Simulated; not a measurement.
# BrBi2O4Yb, PBE: a self-consistent calculation at fixed positions

Program: an electronic-structure code (development build), plane waves with its own PAW datasets. The cell is disordered. It was generated, and needn't be a real material.

## Input

Lengths are in Å, energies in eV and positions fractional. Keys for the starting density, mixing and convergence are left out.

```yaml
crystal:
  lattice:
    - [4.771507, 0.667582, -0.751211]
    - [-0.05268, 6.328944, 0.353545]
    - [-0.434942, 1.27791, 4.83995]
  atoms:
    - { symbol: Br, position: [0.208855, 0.347412, 0.792335] }
    - { symbol: Bi, position: [0.541586, 0.075386, 0.574657] }
    - { symbol: Bi, position: [0.946732, 0.082375, 0.193727] }
    - { symbol: O, position: [0.727864, 0.442559, 0.79101] }
    - { symbol: O, position: [0.426324, 0.699664, 0.695428] }
    - { symbol: O, position: [0.762251, 0.70882, 0.956344] }
    - { symbol: O, position: [0.103387, 0.011565, 0.761911] }
    - { symbol: Yb, position: [0.326116, 0.611982, 0.211471] }
kpoints:
  mp_grid: { grid: [4, 3, 4], shift: [0.5, 0.0, 0.5] }
magnetization:
  spin_polarized: false
scf:
  occupations: { method: fermi_dirac }
  lower_state_search: "off"
hamiltonian:
  pseudopotentials: { kind: paw }
  xc: pbe
basis:
  ecutwfc: 420
```

## Result

- Free energy: -43631.3754 eV per cell, -5453.9219 eV per atom (its zero depends on the PAW datasets)
- Energy extrapolated to zero smearing: -43631.2437 eV per cell
- Valence electrons: 85
- k-points at the start of the run: 24
- Spin: not polarised

Electrons near each atom are the smooth valence density's integral over a sphere (radii in Å: Br 1.40, Bi 1.40, O 0.95, Yb 1.40). The spheres may overlap, only waves up to 11 Å⁻¹ are summed, and the values aren't ionic charges.

| Atom | Electrons |
|---|---|
| Br 1 | 6.12 |
| Bi 2 | 12.72 |
| Bi 3 | 12.76 |
| O 4 | 5.37 |
| O 5 | 5.41 |
| O 6 | 5.40 |
| O 7 | 5.49 |
| Yb 8 | 21.87 |

Long-wave Fourier components of the smooth valence density, as its integral over the cell times exp(-iG·r), in electrons:

| h k l | d, Å | Re | Im |
|---|---|---|---|
| 0 1 0 | 5.915 | -0.46 | 5.88 |
| 1 0 0 | 4.688 | -8.91 | -10.8 |
| 0 0 1 | 4.629 | 5.14 | -3.10 |
| 0 1 1 | 4.458 | -1.92 | 13.4 |
| 1 1 0 | 4.080 | 20.9 | 1.33 |
| 1 0 -1 | 3.801 | 23.0 | 4.85 |
| 1 -1 -1 | 3.393 | -10.3 | 4.25 |
| 1 -1 0 | 3.369 | 2.16 | 20.1 |
| 0 1 -1 | 3.159 | -16.5 | 0.18 |
| 1 1 1 | 3.090 | 17.7 | -25.0 |
| 1 1 -1 | 3.033 | -4.76 | 15.9 |
| 0 2 1 | 3.000 | -24.7 | -2.39 |
| 0 2 0 | 2.958 | 10.4 | -29.0 |
| 1 0 1 | 2.947 | -1.54 | -2.10 |

This state isn't known to be the ground state.
